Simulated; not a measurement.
# CH3, a composed functional: a self-consistent calculation at fixed positions

Program: an electronic-structure code (development build), plane waves with its own PAW datasets. The system is an isolated atom, molecule or cluster in a periodic box.

## Input

Lengths are in Å, energies in eV and positions fractional. Keys for the starting density, mixing and convergence are left out.

```yaml
crystal:
  lattice:
    - [9.691946, 0.0, 0.0]
    - [0.0, 9.958468, 0.0]
    - [0.0, 0.0, 8.326313]
  atoms:
    - { symbol: C, position: [0.49198567, 0.509895786, 0.521325951], spin: 1.0 }
    - { symbol: H, position: [0.477198983, 0.423720816, 0.478674049] }
    - { symbol: H, position: [0.414562238, 0.576279184, 0.491205183] }
    - { symbol: H, position: [0.585437762, 0.552612224, 0.495249843] }
kpoints:
  mp_grid: { grid: [1, 1, 1], shift: [0, 0, 0] }
magnetization:
  spin_polarized: true
scf:
  occupations: { method: fermi_dirac, width: 0.0214 }
hamiltonian:
  pseudopotentials: { kind: paw }
  xc:
    exchange: pbe
    correlation: pbe
    exx: { coeff: 0.291, omega: 0.131 }
basis:
  ecutwfc: 420
```

## Result

- Free energy: -296.7710 eV per cell, -74.1928 eV per atom (its zero depends on the PAW datasets)
- Valence electrons: 7
- k-points at the start of the run: 1
- Spin: collinear
- Total spin moment of the cell: about 1.0 μB

Electrons near each atom are the smooth valence density's integral over a sphere (radii in Å: C 1.06, H 0.66). The spheres may overlap, only waves up to 11 Å⁻¹ are summed, and the values aren't ionic charges. The spin moments are the program's own, from other spheres that don't overlap.

| Atom | Electrons | Spin moment, μB |
|---|---|---|
| C 1 | 4.50 | 0.12 |
| H 2 | 1.09 | 0.00 |
| H 3 | 0.95 | 0.00 |
| H 4 | 0.96 | 0.00 |

Long-wave Fourier components of the smooth valence density, as its integral over the cell times exp(-iG·r), in electrons:

| h k l | d, Å | Re | Im |
|---|---|---|---|
| 0 1 0 | 9.959 | -6.43 | 0.54 |
| 1 0 0 | 9.692 | -6.41 | -0.33 |
| 0 0 1 | 8.326 | -6.48 | 0.36 |
| 1 1 0 | 6.946 | 5.92 | -0.15 |
| 1 -1 0 | 6.946 | 5.88 | 0.71 |
| 0 1 1 | 6.388 | 5.91 | -0.85 |
| 0 1 -1 | 6.388 | 6.02 | -0.16 |
| 1 0 1 | 6.316 | 5.94 | -0.04 |
| 1 0 -1 | 6.316 | 5.94 | 0.64 |
| 1 1 1 | 5.333 | -5.44 | 0.48 |
| 1 1 -1 | 5.333 | -5.54 | -0.18 |
| 1 -1 1 | 5.333 | -5.51 | -0.33 |
| 1 -1 -1 | 5.333 | -5.40 | -0.98 |
| 0 2 0 | 4.979 | 4.99 | -0.92 |

This state isn't known to be the ground state.
